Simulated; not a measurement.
# Mg2Sb2Sr, PBE: a self-consistent calculation at fixed positions

Program: an electronic-structure code (development build), plane waves with its own PAW datasets. The cell is strained, with displaced atoms. It was generated, and needn't be a real material.

## Input

Lengths are in Å, energies in eV and positions fractional. Keys for the starting density, mixing and convergence are left out.

```yaml
crystal:
  lattice:
    - [4.614708, 0.089021, 0.007189]
    - [-2.23026, 3.89251, 0.092127]
    - [0.011976, 0.184137, 7.709237]
  atoms:
    - { symbol: Mg, position: [0.317783, 0.627528, 0.624415] }
    - { symbol: Mg, position: [0.675514, 0.365783, 0.372186] }
    - { symbol: Sb, position: [0.314904, 0.655428, 0.26041] }
    - { symbol: Sb, position: [0.666156, 0.322315, 0.73443] }
    - { symbol: Sr, position: [0.032839, 0.024218, 0.996474] }
kpoints:
  mp_grid: { grid: [5, 5, 3], shift: [0.5, 0.0, 0.5] }
magnetization:
  spin_polarized: false
scf:
  occupations: { method: fermi_dirac }
  lower_state_search: "off"
hamiltonian:
  pseudopotentials: { kind: paw }
  xc: pbe
basis:
  ecutwfc: 420
```

## Result

- Free energy: -20364.1974 eV per cell, -4072.8395 eV per atom (its zero depends on the PAW datasets)
- Energy extrapolated to zero smearing: -20364.1971 eV per cell
- Valence electrons: 60
- k-points at the start of the run: 38
- Spin: not polarised

Electrons near each atom are the smooth valence density's integral over a sphere (radii in Å: Mg 1.40, Sb 1.40, Sr 1.40). The spheres may overlap, only waves up to 11 Å⁻¹ are summed, and the values aren't ionic charges.

| Atom | Electrons |
|---|---|
| Mg 1 | 9.02 |
| Mg 2 | 9.02 |
| Sb 3 | 13.35 |
| Sb 4 | 13.36 |
| Sr 5 | 8.04 |

Long-wave Fourier components of the smooth valence density, as its integral over the cell times exp(-iG·r), in electrons:

| h k l | d, Å | Re | Im |
|---|---|---|---|
| 0 0 1 | 7.702 | -6.68 | 0.01 |
| 1 0 0 | 4.047 | -10.8 | -2.02 |
| 0 1 0 | 3.931 | -15.6 | -1.91 |
| 1 -1 0 | 3.913 | -11.6 | -0.20 |
| 0 0 2 | 3.851 | -15.5 | -0.43 |
| 1 0 1 | 3.622 | 2.35 | -1.92 |
| 0 1 1 | 3.572 | 23.3 | 0.85 |
| 1 0 -1 | 3.545 | 19.1 | -0.48 |
| 1 -1 -1 | 3.520 | 3.35 | -0.14 |
| 1 -1 1 | 3.457 | 16.8 | -0.14 |
| 0 1 -1 | 3.435 | 3.92 | -1.65 |
| 1 0 2 | 2.827 | 1.84 | -0.30 |
| 0 1 2 | 2.820 | 20.4 | 0.60 |
| 1 -1 -2 | 2.776 | 2.76 | -0.63 |

This state isn't known to be the ground state.
